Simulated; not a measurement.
# PdPtF6, PBE: a self-consistent calculation at fixed positions

Program: an electronic-structure code (development build), plane waves with its own PAW datasets. The cell is strained, with displaced atoms. It was generated, and needn't be a real material.

## Input

Lengths are in Å, energies in eV and positions fractional. Keys for the starting density, mixing and convergence are left out.

```yaml
crystal:
  lattice:
    - [5.050279, 0.046457, -0.083642]
    - [-2.484907, 4.282291, 0.062604]
    - [-0.106048, -2.847612, 4.697742]
  atoms:
    - { symbol: Pd, position: [0.023701, 0.011991, 0.017015] }
    - { symbol: Pt, position: [0.489738, 0.991965, 0.512648] }
    - { symbol: F, position: [0.276549, 0.161085, 0.744652] }
    - { symbol: F, position: [0.599743, 0.857654, 0.754998] }
    - { symbol: F, position: [0.914086, 0.473775, 0.762869] }
    - { symbol: F, position: [0.729285, 0.829369, 0.256341] }
    - { symbol: F, position: [0.45682, 0.165, 0.243934] }
    - { symbol: F, position: [0.130893, 0.528159, 0.263587] }
kpoints:
  mp_grid: { grid: [4, 5, 4], shift: [0.0, 0.5, 0.0] }
magnetization:
  spin_polarized: true
scf:
  occupations: { method: fermi_dirac, width: 0.017 }
hamiltonian:
  pseudopotentials: { kind: paw }
  xc: pbe
basis:
  ecutwfc: 420
```

## Result

- Free energy: -24338.8959 eV per cell, -3042.3620 eV per atom (its zero depends on the PAW datasets)
- Energy extrapolated to zero smearing: -24338.8959 eV per cell
- Valence electrons: 78
- k-points at the start of the run: 42
- Spin: collinear
- Total spin moment of the cell: about 2.0 μB

Electrons near each atom are the smooth valence density's integral over a sphere (radii in Å: Pd 1.40, Pt 1.40, F 0.96). The spheres may overlap, only waves up to 11 Å⁻¹ are summed, and the values aren't ionic charges. The spin moments are the program's own, from other spheres that don't overlap.

| Atom | Electrons | Spin moment, μB |
|---|---|---|
| Pd 1 | 17.09 | 1.19 |
| Pt 2 | 17.56 | 0.11 |
| F 3 | 6.73 | 0.08 |
| F 4 | 6.74 | 0.05 |
| F 5 | 6.67 | 0.09 |
| F 6 | 6.66 | 0.08 |
| F 7 | 6.68 | 0.10 |
| F 8 | 6.78 | 0.07 |

Long-wave Fourier components of the smooth valence density, as the integral over the cell of the density times exp(-iG·r), in electrons:

| h k l | d, Å | Re | Im |
|---|---|---|---|
| 0 0 1 | 4.710 | 0.46 | -0.45 |
| 1 -1 0 | 4.170 | -2.34 | -0.02 |
| 1 0 0 | 4.165 | -2.72 | -2.22 |
| 0 1 -1 | 4.106 | -1.80 | -2.50 |
| 1 0 -1 | 3.770 | 26.0 | 0.08 |
| 0 1 0 | 3.693 | 26.4 | -0.58 |
| 1 -1 1 | 3.631 | 25.9 | -3.56 |
| 1 -1 -1 | 2.781 | 18.9 | 0.76 |
| 1 0 1 | 2.720 | 19.1 | -0.79 |
| 0 1 -2 | 2.717 | 20.2 | 5.32 |
| 2 -1 0 | 2.524 | 5.26 | 0.74 |
| 1 1 -1 | 2.515 | 3.06 | 2.22 |
| 1 -2 1 | 2.475 | 5.09 | -0.83 |
| 1 0 -2 | 2.402 | 4.53 | -3.07 |

This state isn't known to be the ground state.
